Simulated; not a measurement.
# N2F6H6Mn2, LDA: a self-consistent calculation at fixed positions

Program: an electronic-structure code (development build), plane waves with its own PAW datasets. The cell is a known structure type with other elements put in, at an estimated volume. It was generated, and needn't be a real material.

## Input

Lengths are in Å, energies in eV and positions fractional. Keys for the starting density, mixing and convergence are left out.

```yaml
crystal:
  lattice:
    - [-5.3392703, 0.0, 0.0]
    - [0.0, -5.3392703, 0.0]
    - [0.0, 2.66963515, 4.83632436]
  atoms:
    - { symbol: "N", position: [0.769, 0.34, 0.18] }
    - { symbol: "N", position: [0.231, 0.84, 0.18] }
    - { symbol: F, position: [0.7237, 0.958, 0.416] }
    - { symbol: F, position: [0.2763, 0.458, 0.416] }
    - { symbol: F, position: [0.5, 0.4076, 0.8152] }
    - { symbol: F, position: [0.5, 0.9076, 0.8152] }
    - { symbol: H, position: [0.717293, 0.545503, 0.270156] }
    - { symbol: H, position: [0.282707, 0.724653, 0.270156] }
    - { symbol: H, position: [0.282707, 0.045503, 0.270156] }
    - { symbol: H, position: [0.717293, 0.224653, 0.270156] }
    - { symbol: Mn, position: [0.7495, 0.1532, 0.8064], spin: 4.5 }
    - { symbol: Mn, position: [0.2505, 0.6532, 0.8064], spin: 4.5 }
    - { symbol: H, position: [0.935, 0.367, 0.234] }
    - { symbol: H, position: [0.065, 0.867, 0.234] }
    - { symbol: F, position: [0.0, 0.3878, 0.7756] }
    - { symbol: F, position: [0.0, 0.8878, 0.7756] }
kpoints:
  mp_grid: { grid: [4, 4, 4], shift: [0.5, 0.0, 0.0] }
magnetization:
  spin_polarized: true
scf:
  occupations: { method: methfessel_paxton, width: 0.0254 }
hamiltonian:
  pseudopotentials: { kind: paw }
  xc: lda
basis:
  ecutwfc: 420
```

## Result

- Free energy: -13291.0392 eV per cell, -830.6899 eV per atom (its zero depends on the PAW datasets)
- Energy extrapolated to zero smearing: -13291.0391 eV per cell
- Valence electrons: 88
- k-points at the start of the run: 14
- Spin: collinear
- Total spin moment of the cell: about 7.7 μB

Electrons near each atom are the smooth valence density's integral over a sphere (radii in Å: N 1.02, F 0.96, H 0.66, Mn 1.40). The spheres may overlap, only waves up to 11 Å⁻¹ are summed, and the values aren't ionic charges. The spin moments are the program's own, from other spheres that don't overlap.

| Atom | Electrons | Spin moment, μB |
|---|---|---|
| N 1 | 5.75 | -0.01 |
| N 2 | 5.75 | -0.01 |
| F 3 | 6.69 | 0.04 |
| F 4 | 6.69 | 0.04 |
| F 5 | 6.74 | 0.08 |
| F 6 | 6.74 | 0.08 |
| H 7 | 0.96 | 0.01 |
| H 8 | 0.96 | 0.01 |
| H 9 | 0.96 | 0.01 |
| H 10 | 0.96 | 0.01 |
| Mn 11 | 15.84 | 3.02 |
| Mn 12 | 15.84 | 3.02 |
| H 13 | 1.15 | 0.01 |
| H 14 | 1.15 | 0.01 |
| F 15 | 6.74 | 0.09 |
| F 16 | 6.74 | 0.09 |

Long-wave Fourier components of the smooth valence density, as its integral over the cell times exp(-iG·r), in electrons:

| h k l | d, Å | Re | Im |
|---|---|---|---|
| 1 0 0 | 5.339 | -0.41 | 0.00 |
| 0 0 1 | 4.836 | 8.26 | 29.1 |
| 1 0 1 | 3.584 | -0.57 | 0.28 |
| 1 0 -1 | 3.584 | -0.57 | -0.28 |
| 1 1 0 | 3.517 | 22.9 | 18.4 |
| 1 1 -1 | 3.517 | 22.9 | -18.4 |
| 1 -1 0 | 3.517 | -22.9 | 18.4 |
| 1 -1 1 | 3.517 | -22.9 | -18.4 |
| 0 2 -1 | 2.670 | -15.6 | 0.00 |
| 2 0 0 | 2.670 | -15.6 | 0.00 |
| 1 1 1 | 2.452 | 0.61 | 4.06 |
| 1 1 -2 | 2.452 | 0.61 | -4.06 |
| 1 -1 2 | 2.452 | -0.61 | -4.06 |
| 1 -1 -1 | 2.452 | -0.61 | 4.06 |

This state isn't known to be the ground state.
